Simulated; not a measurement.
# N2Pt2O2C2, PBE: a self-consistent calculation at fixed positions

Program: an electronic-structure code (development build), plane waves with its own PAW datasets. The cell is disordered. It was generated, and needn't be a real material.

## Input

Lengths are in Å, energies in eV and positions fractional. Keys for the starting density, mixing and convergence are left out.

```yaml
crystal:
  lattice:
    - [5.034064, -0.114962, 0.289024]
    - [-0.892387, 5.260322, 0.245524]
    - [0.72604, 1.387632, 4.627597]
  atoms:
    - { symbol: "N", position: [0.701567, 0.464651, 0.443137] }
    - { symbol: "N", position: [0.688473, 0.181941, 0.874048] }
    - { symbol: Pt, position: [0.348835, 0.034588, 0.425099] }
    - { symbol: Pt, position: [0.608236, 0.669921, 0.883019] }
    - { symbol: O, position: [0.076084, 0.441168, 0.165844] }
    - { symbol: O, position: [0.279309, 0.228518, 0.864655] }
    - { symbol: C, position: [0.882551, 0.006173, 0.228567] }
    - { symbol: C, position: [0.093204, 0.500704, 0.583225] }
kpoints:
  mp_grid: { grid: [4, 4, 4], shift: [0.0, 0.5, 0.0] }
magnetization:
  spin_polarized: false
scf:
  occupations: { method: fermi_dirac }
  lower_state_search: "off"
hamiltonian:
  pseudopotentials: { kind: paw }
  xc: pbe
basis:
  ecutwfc: 420
```

## Result

- Free energy: -27421.7472 eV per cell, -3427.7184 eV per atom (its zero depends on the PAW datasets)
- Energy extrapolated to zero smearing: -27421.6134 eV per cell
- Valence electrons: 66
- k-points at the start of the run: 32
- Spin: not polarised

Electrons near each atom are the smooth valence density's integral over a sphere (radii in Å: N 1.02, Pt 1.40, O 0.95, C 1.06). The spheres may overlap, only waves up to 11 Å⁻¹ are summed, and the values aren't ionic charges.

| Atom | Electrons |
|---|---|
| N 1 | 4.16 |
| N 2 | 4.18 |
| Pt 3 | 16.37 |
| Pt 4 | 16.34 |
| O 5 | 5.22 |
| O 6 | 5.24 |
| C 7 | 2.89 |
| C 8 | 2.88 |

Long-wave Fourier components of the smooth valence density, as its integral over the cell times exp(-iG·r), in electrons:

| h k l | d, Å | Re | Im |
|---|---|---|---|
| 0 1 0 | 4.920 | 0.67 | -2.31 |
| 1 0 0 | 4.773 | -13.9 | -2.08 |
| 0 0 1 | 4.492 | 0.83 | 2.51 |
| 0 1 1 | 4.103 | -15.9 | -1.98 |
| 1 -1 0 | 3.987 | 4.56 | -5.26 |
| 1 0 1 | 3.823 | -7.94 | 2.43 |
| 1 1 1 | 3.154 | 5.02 | 3.76 |
| 1 -1 -1 | 3.071 | 15.7 | 5.51 |
| 1 1 0 | 3.050 | -15.0 | -15.3 |
| 1 0 -1 | 2.905 | 5.60 | 16.7 |
| 1 -1 1 | 2.900 | 7.58 | 23.6 |
| 0 1 -1 | 2.859 | -5.04 | 8.86 |
| 0 2 1 | 2.566 | -8.52 | -19.4 |
| 1 -2 0 | 2.465 | 1.77 | -16.9 |

This state isn't known to be the ground state.
